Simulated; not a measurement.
# O4Ga2Te2, a composed functional: a self-consistent calculation at fixed positions

Program: an electronic-structure code (development build), plane waves with its own PAW datasets. The cell is a known structure type with other elements put in, at an estimated volume. It was generated, and needn't be a real material.

## Input

Lengths are in Å, energies in eV and positions fractional. Keys for the starting density, mixing and convergence are left out.

```yaml
crystal:
  lattice:
    - [3.351894, 0.0, 0.0]
    - [-1.675947, 2.90283, 0.0]
    - [0.0, 0.0, 13.752163]
  atoms:
    - { symbol: O, position: [0.3333, 0.6667, 0.0792] }
    - { symbol: O, position: [0.6666, 0.3333, 0.5792] }
    - { symbol: O, position: [0.3333, 0.6667, 0.4208] }
    - { symbol: O, position: [0.6667, 0.3334, 0.9208] }
    - { symbol: Ga, position: [0.0, 0.0, 0.0] }
    - { symbol: Ga, position: [0.0, 0.0, 0.5] }
    - { symbol: Te, position: [0.3333, 0.6667, 0.25] }
    - { symbol: Te, position: [0.6666, 0.3333, 0.75] }
kpoints:
  mp_grid: { grid: [6, 6, 2], shift: [0.0, 0.0, 0.0] }
magnetization:
  spin_polarized: false
scf:
  occupations: { method: fermi_dirac, width: 0.0431 }
  lower_state_search: "off"
hamiltonian:
  pseudopotentials: { kind: paw }
  xc: { exchange: { rpw86: 0.83, b88: 0.17 }, correlation: vwn5 }
basis:
  ecutwfc: 420
```

## Result

- Free energy: -24181.6419 eV per cell, -3022.7052 eV per atom (its zero depends on the PAW datasets)
- Energy extrapolated to zero smearing: -24181.6311 eV per cell
- Valence electrons: 82
- k-points at the start of the run: 40
- Spin: not polarised

Electrons near each atom are the smooth valence density's integral over a sphere (radii in Å: O 0.95, Ga 1.40, Te 1.40). The spheres may overlap, only waves up to 11 Å⁻¹ are summed, and the values aren't ionic charges.

| Atom | Electrons |
|---|---|
| O 1 | 5.58 |
| O 2 | 5.58 |
| O 3 | 5.58 |
| O 4 | 5.58 |
| Ga 5 | 11.80 |
| Ga 6 | 11.80 |
| Te 7 | 13.88 |
| Te 8 | 13.88 |

Long-wave Fourier components of the smooth valence density, as its integral over the cell times exp(-iG·r), in electrons:

| h k l | d, Å | Re | Im |
|---|---|---|---|
| 0 0 2 | 6.876 | 7.83 | 0.00 |
| 0 0 4 | 3.438 | 32.4 | 0.00 |
| 0 1 0 | 2.903 | -0.13 | 0.00 |
| 1 0 0 | 2.903 | -0.13 | 0.00 |
| 1 -1 0 | 2.903 | -0.14 | -0.01 |
| 0 1 1 | 2.840 | 22.4 | 0.00 |
| 0 1 -1 | 2.840 | -22.4 | 0.00 |
| 1 0 1 | 2.840 | -22.4 | 0.00 |
| 1 0 -1 | 2.840 | 22.4 | 0.01 |
| 1 -1 1 | 2.840 | 22.4 | 0.01 |
| 1 -1 -1 | 2.840 | -22.4 | -0.01 |
| 0 1 2 | 2.674 | 20.7 | 0.00 |
| 0 1 -2 | 2.674 | 20.7 | 0.00 |
| 1 0 2 | 2.674 | 20.7 | 0.00 |

This state isn't known to be the ground state.
